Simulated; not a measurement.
# ZnRh, r2SCAN: a self-consistent calculation at fixed positions

Program: an electronic-structure code (development build), plane waves with its own PAW datasets. The cell is a known structure type with other elements put in, at an estimated volume. It was generated, and needn't be a real material.

## Input

Lengths are in Å, energies in eV and positions fractional. Keys for the starting density, mixing and convergence are left out.

```yaml
crystal:
  lattice:
    - [2.998119, 0.0, 0.0]
    - [0.0, 2.998119, 0.0]
    - [0.0, 0.0, 2.998119]
  atoms:
    - { symbol: Zn, position: [0.5, 0.5, 0.5] }
    - { symbol: Rh, position: [0.0, 0.0, 0.0] }
kpoints:
  mp_grid: { grid: [6, 6, 6], shift: [0.0, 0.0, 0.0] }
magnetization:
  spin_polarized: false
scf:
  occupations: { method: fermi_dirac, width: 0.0274 }
  lower_state_search: "off"
hamiltonian:
  pseudopotentials: { kind: paw }
  xc: r2scan
basis:
  ecutwfc: 500
```

## Result

- Free energy: -9741.8006 eV per cell, -4870.9003 eV per atom (its zero depends on the PAW datasets)
- Energy extrapolated to zero smearing: -9741.7985 eV per cell
- Valence electrons: 29
- k-points at the start of the run: 20
- Spin: not polarised

Electrons near each atom are the smooth valence density's integral over a sphere (radii in Å: Zn 1.40, Rh 1.40). The spheres may overlap, only waves up to 11 Å⁻¹ are summed, and the values aren't ionic charges.

| Atom | Electrons |
|---|---|
| Zn 1 | 11.69 |
| Rh 2 | 16.43 |

Long-wave Fourier components of the smooth valence density, as its integral over the cell times exp(-iG·r), in electrons:

| h k l | d, Å | Re | Im |
|---|---|---|---|
| 0 0 1 | 2.998 | 2.28 | 0.00 |
| 0 1 0 | 2.998 | 2.28 | 0.00 |
| 1 0 0 | 2.998 | 2.28 | 0.00 |
| 0 1 1 | 2.120 | 14.0 | 0.00 |
| 0 1 -1 | 2.120 | 14.0 | 0.00 |
| 1 0 1 | 2.120 | 14.0 | 0.00 |
| 1 0 -1 | 2.120 | 14.0 | 0.00 |
| 1 1 0 | 2.120 | 14.0 | 0.00 |
| 1 -1 0 | 2.120 | 14.0 | 0.00 |
| 1 1 1 | 1.731 | -0.42 | 0.00 |
| 1 1 -1 | 1.731 | -0.42 | 0.00 |
| 1 -1 1 | 1.731 | -0.42 | 0.00 |
| 1 -1 -1 | 1.731 | -0.42 | 0.00 |
| 0 0 2 | 1.499 | 8.62 | 0.00 |

This state isn't known to be the ground state.
